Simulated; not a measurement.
# SbN6LaBa2, a composed functional: a self-consistent calculation at fixed positions

Program: an electronic-structure code (development build), plane waves with its own PAW datasets. The cell is a known structure type with other elements put in, then strained and with its atoms displaced. It was generated, and needn't be a real material.

## Input

Lengths are in Å, energies in eV and positions fractional. Keys for the starting density, mixing and convergence are left out.

```yaml
crystal:
  lattice:
    - [-0.014129, 4.154349, 4.181448]
    - [4.234719, -0.02414, 4.191459]
    - [4.244915, 4.174555, -0.034335]
  atoms:
    - { symbol: Sb, position: [0.024929, 0.97399, 0.026009] }
    - { symbol: "N", position: [0.789599, 0.253353, 0.247328] }
    - { symbol: "N", position: [0.27366, 0.740557, 0.22537] }
    - { symbol: "N", position: [0.271516, 0.769869, 0.763826] }
    - { symbol: "N", position: [0.758638, 0.233619, 0.796153] }
    - { symbol: "N", position: [0.245573, 0.224227, 0.770128] }
    - { symbol: "N", position: [0.797954, 0.760104, 0.249446] }
    - { symbol: La, position: [0.521846, 0.511564, 0.48604] }
    - { symbol: Ba, position: [0.21992, 0.219933, 0.254756] }
    - { symbol: Ba, position: [0.765129, 0.740911, 0.738032] }
kpoints:
  mp_grid: { grid: [4, 4, 4], shift: [0.5, 0.0, 0.5] }
magnetization:
  spin_polarized: false
scf:
  occupations: { method: cold, width: 0.0128 }
  lower_state_search: "off"
hamiltonian:
  pseudopotentials: { kind: paw }
  xc:
    exchange: { pbe: { weight: 1.0, kappa: 0.706, mu: 0.1774 } }
    correlation: lda
basis:
  ecutwfc: 420
```

## Result

- Free energy: -27032.1248 eV per cell, -2703.2125 eV per atom (its zero depends on the PAW datasets)
- Energy extrapolated to zero smearing: -27032.1248 eV per cell
- Valence electrons: 76
- k-points at the start of the run: 32
- Spin: not polarised

Electrons near each atom are the smooth valence density's integral over a sphere (radii in Å: Sb 1.40, N 1.02, La 1.40, Ba 1.40). The spheres may overlap, only waves up to 11 Å⁻¹ are summed, and the values aren't ionic charges.

| Atom | Electrons |
|---|---|
| Sb 1 | 14.43 |
| N 2 | 4.85 |
| N 3 | 4.99 |
| N 4 | 4.80 |
| N 5 | 4.71 |
| N 6 | 4.76 |
| N 7 | 4.98 |
| La 8 | 8.92 |
| Ba 9 | 7.50 |
| Ba 10 | 7.45 |

Long-wave Fourier components of the smooth valence density, as its integral over the cell times exp(-iG·r), in electrons:

| h k l | d, Å | Re | Im |
|---|---|---|---|
| 0 0 1 | 4.885 | 6.60 | -2.84 |
| 0 1 0 | 4.869 | 6.73 | 2.61 |
| 1 0 0 | 4.853 | 7.63 | -0.98 |
| 1 1 1 | 4.832 | 6.02 | -1.83 |
| 0 1 1 | 4.247 | 14.7 | -0.60 |
| 1 1 0 | 4.203 | 14.9 | -4.78 |
| 1 0 1 | 4.176 | 13.9 | -6.65 |
| 1 0 -1 | 2.996 | 12.7 | 0.68 |
| 1 -1 0 | 2.979 | 12.3 | -2.74 |
| 1 2 1 | 2.979 | 12.9 | 4.49 |
| 0 1 -1 | 2.978 | 12.5 | 0.82 |
| 1 1 2 | 2.976 | 12.7 | 0.35 |
| 2 1 1 | 2.947 | 11.4 | -2.32 |
| 0 1 2 | 2.561 | 6.39 | -1.62 |

This state isn't known to be the ground state.
